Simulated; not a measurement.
# Bi2Au4O8Li2, PBE: a self-consistent calculation at fixed positions

Program: an electronic-structure code (development build), plane waves with its own PAW datasets. The cell is a known structure type with other elements put in, at an estimated volume. It was generated, and needn't be a real material.

## Input

Lengths are in Å, energies in eV and positions fractional. Keys for the starting density, mixing and convergence are left out.

```yaml
crystal:
  lattice:
    - [7.007705, 0.0, 0.0]
    - [0.0, 7.007705, 0.0]
    - [0.0, 0.0, 4.416713]
  atoms:
    - { symbol: Bi, position: [0.25, 0.25, 0.4956] }
    - { symbol: Bi, position: [0.75, 0.75, 0.5044] }
    - { symbol: Au, position: [0.0, 0.0, 0.0] }
    - { symbol: Au, position: [0.5, 0.0, 0.0] }
    - { symbol: Au, position: [0.5, 0.5, 0.0] }
    - { symbol: Au, position: [0.0, 0.5, 0.0] }
    - { symbol: O, position: [0.25, 0.9778, 0.235] }
    - { symbol: O, position: [0.5222, 0.25, 0.235] }
    - { symbol: O, position: [0.25, 0.5222, 0.235] }
    - { symbol: O, position: [0.9778, 0.25, 0.235] }
    - { symbol: O, position: [0.75, 0.0222, 0.765] }
    - { symbol: O, position: [0.0222, 0.75, 0.765] }
    - { symbol: O, position: [0.75, 0.4778, 0.765] }
    - { symbol: O, position: [0.4778, 0.75, 0.765] }
    - { symbol: Li, position: [0.75, 0.25, 0.5] }
    - { symbol: Li, position: [0.25, 0.75, 0.5] }
kpoints:
  mp_grid: { grid: [3, 3, 4], shift: [0.5, 0.5, 0.0] }
magnetization:
  spin_polarized: false
scf:
  occupations: { method: gaussian, width: 0.0103 }
  lower_state_search: "off"
hamiltonian:
  pseudopotentials: { kind: paw }
  xc: pbe
basis:
  ecutwfc: 420
```

## Result

- Free energy: -82329.7551 eV per cell, -5145.6097 eV per atom (its zero depends on the PAW datasets)
- Energy extrapolated to zero smearing: -82329.7540 eV per cell
- Valence electrons: 160
- k-points at the start of the run: 9
- Spin: not polarised

Electrons near each atom are the smooth valence density's integral over a sphere (radii in Å: Bi 1.40, Au 1.40, O 0.95, Li 1.40). The spheres may overlap, only waves up to 11 Å⁻¹ are summed, and the values aren't ionic charges.

| Atom | Electrons |
|---|---|
| Bi 1 | 12.85 |
| Bi 2 | 12.85 |
| Au 3 | 18.19 |
| Au 4 | 18.19 |
| Au 5 | 18.19 |
| Au 6 | 18.19 |
| O 7 | 5.69 |
| O 8 | 5.69 |
| O 9 | 5.69 |
| O 10 | 5.69 |
| O 11 | 5.69 |
| O 12 | 5.69 |
| O 13 | 5.69 |
| O 14 | 5.69 |
| Li 15 | 3.55 |
| Li 16 | 3.55 |

Long-wave Fourier components of the smooth valence density, as its integral over the cell times exp(-iG·r), in electrons:

| h k l | d, Å | Re | Im |
|---|---|---|---|
| 1 1 0 | 4.955 | -11.9 | 0.00 |
| 1 -1 0 | 4.955 | 11.9 | 0.00 |
| 0 0 1 | 4.417 | 37.5 | 0.00 |
| 0 1 1 | 3.736 | -17.3 | 0.00 |
| 0 1 -1 | 3.736 | 17.3 | 0.00 |
| 1 0 1 | 3.736 | -17.3 | 0.00 |
| 1 0 -1 | 3.736 | 17.3 | 0.00 |
| 0 2 0 | 3.504 | 29.4 | 0.00 |
| 2 0 0 | 3.504 | 29.4 | 0.00 |
| 1 1 1 | 3.297 | 13.6 | 0.00 |
| 1 1 -1 | 3.297 | 13.6 | 0.00 |
| 1 -1 1 | 3.297 | -13.6 | 0.00 |
| 1 -1 -1 | 3.297 | -13.6 | 0.00 |
| 0 2 1 | 2.745 | 60.7 | 0.00 |

This state isn't known to be the ground state.
